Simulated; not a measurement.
# ReK2Se6, PBE: a self-consistent calculation at fixed positions

Program: an electronic-structure code (development build), plane waves with its own PAW datasets. The cell is a known structure type with other elements put in, then strained and with its atoms displaced. It was generated, and needn't be a real material.

## Input

Lengths are in Å, energies in eV and positions fractional. Keys for the starting density, mixing and convergence are left out.

```yaml
crystal:
  lattice:
    - [0.04998, 5.02299, 5.030711]
    - [4.83557, -0.03137, 5.112061]
    - [4.760343, 5.029113, 0.043857]
  atoms:
    - { symbol: Re, position: [0.99613, 0.004175, 0.999824] }
    - { symbol: K, position: [0.212631, 0.258187, 0.259664] }
    - { symbol: K, position: [0.775552, 0.791069, 0.722954] }
    - { symbol: Se, position: [0.759892, 0.235275, 0.257285] }
    - { symbol: Se, position: [0.281044, 0.779131, 0.208787] }
    - { symbol: Se, position: [0.201652, 0.809342, 0.750889] }
    - { symbol: Se, position: [0.745753, 0.260097, 0.747744] }
    - { symbol: Se, position: [0.229127, 0.231017, 0.780309] }
    - { symbol: Se, position: [0.788844, 0.75727, 0.230011] }
kpoints:
  mp_grid: { grid: [3, 3, 3], shift: [0.0, 0.0, 0.0] }
magnetization:
  spin_polarized: false
scf:
  occupations: { method: fermi_dirac }
  lower_state_search: "off"
hamiltonian:
  pseudopotentials: { kind: paw }
  xc: pbe
basis:
  ecutwfc: 420
```

## Result

- Free energy: -46758.3479 eV per cell, -5195.3720 eV per atom (its zero depends on the PAW datasets)
- Energy extrapolated to zero smearing: -46758.1823 eV per cell
- Valence electrons: 129
- k-points at the start of the run: 14
- Spin: not polarised

Electrons near each atom are the smooth valence density's integral over a sphere (radii in Å: Re 1.40, K 1.40, Se 1.40). The spheres may overlap, only waves up to 11 Å⁻¹ are summed, and the values aren't ionic charges.

| Atom | Electrons |
|---|---|
| Re 1 | 14.31 |
| K 2 | 7.85 |
| K 3 | 7.84 |
| Se 4 | 14.98 |
| Se 5 | 14.89 |
| Se 6 | 15.30 |
| Se 7 | 14.89 |
| Se 8 | 15.03 |
| Se 9 | 15.06 |

Long-wave Fourier components of the smooth valence density, as its integral over the cell times exp(-iG·r), in electrons:

| h k l | d, Å | Re | Im |
|---|---|---|---|
| 0 1 0 | 5.788 | 24.5 | -1.63 |
| 1 1 1 | 5.741 | 12.3 | 0.04 |
| 0 0 1 | 5.669 | 18.0 | 0.23 |
| 1 0 0 | 5.662 | 22.5 | 1.04 |
| 1 1 0 | 5.048 | 26.0 | -4.04 |
| 1 0 1 | 5.042 | 24.5 | -2.32 |
| 0 1 1 | 4.772 | 25.9 | 5.88 |
| 0 1 -1 | 3.580 | -2.48 | -0.79 |
| 2 1 1 | 3.554 | -2.41 | 7.94 |
| 1 2 1 | 3.513 | -2.56 | -2.58 |
| 1 -1 0 | 3.474 | -0.69 | -6.09 |
| 1 1 2 | 3.457 | -2.96 | -1.96 |
| 1 0 -1 | 3.424 | -2.85 | -7.83 |
| 1 2 0 | 3.057 | 7.65 | -1.80 |

This state isn't known to be the ground state.
